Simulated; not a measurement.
# Cu4Au4ErSn2Ni2, PBE: a self-consistent calculation at fixed positions

Program: an electronic-structure code (development build), plane waves with its own PAW datasets. The cell is a stack of two films. It was generated, and needn't be a real material.

## Input

Lengths are in Å, energies in eV and positions fractional. Keys for the starting density, mixing and convergence are left out.

```yaml
crystal:
  lattice:
    - [4.036392, -0.027366, -0.003426]
    - [0.028354, -4.177376, 0.026286]
    - [-0.011656, -0.086324, 13.822117]
  atoms:
    - { symbol: Cu, position: [0.448782, 0.917827, 0.180056] }
    - { symbol: Cu, position: [0.318726, 0.921201, 0.441755] }
    - { symbol: Cu, position: [0.43354, 0.293533, 0.077116] }
    - { symbol: Cu, position: [0.467074, 0.27978, 0.325858] }
    - { symbol: Au, position: [0.868215, 0.766602, 0.070082] }
    - { symbol: Au, position: [0.975816, 0.851542, 0.302945] }
    - { symbol: Au, position: [0.92009, 0.385236, 0.183919] }
    - { symbol: Au, position: [0.86664, 0.321809, 0.45434] }
    - { symbol: Er, position: [0.86984, 0.473268, 0.819182] }
    - { symbol: Sn, position: [0.449184, 0.048779, 0.913102] }
    - { symbol: Sn, position: [0.492225, 0.033233, 0.699629] }
    - { symbol: Ni, position: [0.930797, 0.96329, 0.621914] }
    - { symbol: Ni, position: [0.422042, 0.507549, 0.618071] }
kpoints:
  mp_grid: { grid: [5, 4, 2], shift: [0.0, 0.0, 0.5] }
magnetization:
  spin_polarized: false
scf:
  occupations: { method: fermi_dirac }
  lower_state_search: "off"
hamiltonian:
  pseudopotentials: { kind: paw }
  xc: pbe
basis:
  ecutwfc: 420
```

## Result

- Free energy: -114906.4900 eV per cell, -8838.9608 eV per atom (its zero depends on the PAW datasets)
- Energy extrapolated to zero smearing: -114906.1413 eV per cell
- Valence electrons: 238
- k-points at the start of the run: 20
- Spin: not polarised

Electrons near each atom are the smooth valence density's integral over a sphere (radii in Å: Cu 1.40, Au 1.40, Er 1.40, Sn 1.40, Ni 1.38). The spheres may overlap, only waves up to 11 Å⁻¹ are summed, and the values aren't ionic charges.

| Atom | Electrons |
|---|---|
| Cu 1 | 18.96 |
| Cu 2 | 18.56 |
| Cu 3 | 18.86 |
| Cu 4 | 18.65 |
| Au 5 | 18.21 |
| Au 6 | 17.99 |
| Au 7 | 18.33 |
| Au 8 | 17.81 |
| Er 9 | 20.04 |
| Sn 10 | 12.38 |
| Sn 11 | 12.90 |
| Ni 12 | 17.77 |
| Ni 13 | 17.52 |

Long-wave Fourier components of the smooth valence density, as its integral over the cell times exp(-iG·r), in electrons:

| h k l | d, Å | Re | Im |
|---|---|---|---|
| 0 0 1 | 13.821 | -10.6 | -33.0 |
| 0 0 2 | 6.911 | -13.1 | -23.0 |
| 0 0 3 | 4.607 | -2.12 | -14.2 |
| 0 1 0 | 4.177 | 16.5 | -16.5 |
| 1 0 0 | 4.036 | -14.4 | 8.68 |
| 0 1 1 | 4.012 | -14.5 | -9.91 |
| 0 1 -1 | 3.984 | -7.43 | 12.3 |
| 1 0 -1 | 3.876 | 2.69 | 9.36 |
| 1 0 1 | 3.872 | -15.1 | 14.3 |
| 0 1 2 | 3.595 | 15.8 | -2.33 |
| 0 1 -2 | 3.555 | -8.63 | 0.34 |
| 1 0 -2 | 3.488 | -5.28 | -18.6 |
| 1 0 2 | 3.482 | -2.38 | -0.02 |
| 0 0 4 | 3.455 | -41.0 | -1.95 |

This state isn't known to be the ground state.
